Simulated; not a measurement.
# Fe4Se4, PBE: a self-consistent calculation at fixed positions

Program: an electronic-structure code (development build), plane waves with its own PAW datasets. The cell is a slab in vacuum. It was generated, and needn't be a real material.

## Input

Lengths are in Å, energies in eV and positions fractional. Keys for the starting density, mixing and convergence are left out.

```yaml
crystal:
  lattice:
    - [3.670251, 0.0, 0.0]
    - [0.101309, -3.672594, 0.0]
    - [0.0, 0.0, 22.312523]
  atoms:
    - { symbol: Fe, position: [0.997858, 0.993428, 0.034985] }
    - { symbol: Fe, position: [0.052861, 0.923208, 0.281607] }
    - { symbol: Fe, position: [0.493358, 0.502362, 0.03326] }
    - { symbol: Fe, position: [0.532173, 0.431419, 0.282138] }
    - { symbol: Se, position: [0.513434, 0.973877, 0.096519] }
    - { symbol: Se, position: [0.548546, 0.889764, 0.346723] }
    - { symbol: Se, position: [0.024073, 0.4514, 0.216147] }
    - { symbol: Se, position: [0.068063, 0.376363, 0.46673] }
kpoints:
  mp_grid: { grid: [5, 5, 1], shift: [0.5, 0.0, 0.0] }
magnetization:
  spin_polarized: false
scf:
  occupations: { method: fermi_dirac }
  lower_state_search: "off"
hamiltonian:
  pseudopotentials: { kind: paw }
  xc: pbe
basis:
  ecutwfc: 420
```

## Result

- Free energy: -39794.3022 eV per cell, -4974.2878 eV per atom (its zero depends on the PAW datasets)
- Energy extrapolated to zero smearing: -39794.0570 eV per cell
- Valence electrons: 128
- k-points at the start of the run: 13
- Spin: not polarised

Electrons near each atom are the smooth valence density's integral over a sphere (radii in Å: Fe 1.40, Se 1.40). The spheres may overlap, only waves up to 11 Å⁻¹ are summed, and the values aren't ionic charges.

| Atom | Electrons |
|---|---|
| Fe 1 | 15.73 |
| Fe 2 | 16.11 |
| Fe 3 | 15.69 |
| Fe 4 | 16.14 |
| Se 5 | 15.34 |
| Se 6 | 15.23 |
| Se 7 | 15.24 |
| Se 8 | 14.47 |

Long-wave Fourier components of the smooth valence density, as the integral over the cell of the density times exp(-iG·r), in electrons:

| h k l | d, Å | Re | Im |
|---|---|---|---|
| 0 0 1 | 22.312 | 16.5 | -78.7 |
| 0 0 2 | 11.156 | -0.25 | -0.94 |
| 0 0 3 | 7.438 | 30.8 | -8.12 |
| 0 0 4 | 5.578 | 36.1 | -39.7 |
| 0 0 5 | 4.463 | -19.5 | -44.6 |
| 0 0 6 | 3.719 | -2.15 | -0.97 |
| 0 1 0 | 3.673 | 0.76 | -1.06 |
| 1 0 0 | 3.669 | -1.00 | -4.13 |
| 0 1 1 | 3.624 | 13.4 | 4.11 |
| 0 1 -1 | 3.624 | 7.58 | 6.52 |
| 1 0 1 | 3.620 | -12.3 | 5.85 |
| 1 0 -1 | 3.620 | -10.5 | 0.62 |
| 0 1 2 | 3.488 | 0.37 | -7.76 |
| 0 1 -2 | 3.488 | 6.88 | -4.56 |

This state isn't known to be the ground state. Spin polarisation was switched off, and a magnetic state may lie much lower.
